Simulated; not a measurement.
# In8, PBE: a self-consistent calculation at fixed positions

Program: an electronic-structure code (development build), plane waves with its own PAW datasets. The cell is strained, with displaced atoms. It was generated, and needn't be a real material.

## Input

Lengths are in Å, energies in eV and positions fractional. Keys for the starting density, mixing and convergence are left out.

```yaml
crystal:
  lattice:
    - [-4.603807, 4.669938, 4.78267]
    - [4.782031, 0.058595, 4.893869]
    - [4.581171, 4.507477, -4.652699]
  atoms:
    - { symbol: In, position: [0.003877, 0.004313, 0.007324] }
    - { symbol: In, position: [0.498245, 0.000178, 0.008783] }
    - { symbol: In, position: [0.514092, 0.992422, 0.509292] }
    - { symbol: In, position: [0.245299, 0.509537, 0.246445] }
    - { symbol: In, position: [0.990963, 0.003587, 0.513937] }
    - { symbol: In, position: [0.741025, 0.50763, 0.250667] }
    - { symbol: In, position: [0.754816, 0.497375, 0.734198] }
    - { symbol: In, position: [0.252638, 0.492225, 0.747832] }
kpoints:
  mp_grid: { grid: [3, 3, 3], shift: [0.0, 0.5, 0.0] }
magnetization:
  spin_polarized: false
scf:
  occupations: { method: fermi_dirac }
  lower_state_search: "off"
hamiltonian:
  pseudopotentials: { kind: paw }
  xc: pbe
basis:
  ecutwfc: 420
```

## Result

- Free energy: -44777.9865 eV per cell, -5597.2483 eV per atom (its zero depends on the PAW datasets)
- Energy extrapolated to zero smearing: -44777.8680 eV per cell
- Valence electrons: 104
- k-points at the start of the run: 14
- Spin: not polarised

Electrons near each atom are the smooth valence density's integral over a sphere (radii in Å: In 1.40). The spheres may overlap, only waves up to 11 Å⁻¹ are summed, and the values aren't ionic charges.

| Atom | Electrons |
|---|---|
| In 1 | 11.20 |
| In 2 | 11.20 |
| In 3 | 11.20 |
| In 4 | 11.20 |
| In 5 | 11.20 |
| In 6 | 11.20 |
| In 7 | 11.20 |
| In 8 | 11.20 |

Long-wave Fourier components of the smooth valence density, as its integral over the cell times exp(-iG·r), in electrons:

| h k l | d, Å | Re | Im |
|---|---|---|---|
| 1 0 0 | 7.612 | -0.13 | 1.28 |
| 0 0 1 | 7.444 | -1.08 | 0.47 |
| 0 1 0 | 6.840 | 0.03 | 0.45 |
| 1 0 -1 | 6.580 | 0.07 | -4.20 |
| 1 1 0 | 5.159 | -0.09 | 0.13 |
| 0 1 -1 | 5.038 | -0.76 | -1.01 |
| 0 1 1 | 5.035 | 2.78 | -0.02 |
| 1 -1 0 | 5.018 | 0.41 | 2.12 |
| 1 1 -1 | 4.802 | 0.17 | 0.23 |
| 1 -1 -1 | 4.685 | 0.16 | -1.55 |
| 1 0 1 | 4.587 | -0.10 | -2.11 |
| 2 0 -1 | 3.995 | 3.53 | -0.12 |
| 1 0 -2 | 3.922 | -1.14 | 1.59 |
| 1 1 1 | 3.839 | -0.09 | -0.64 |

This state isn't known to be the ground state.
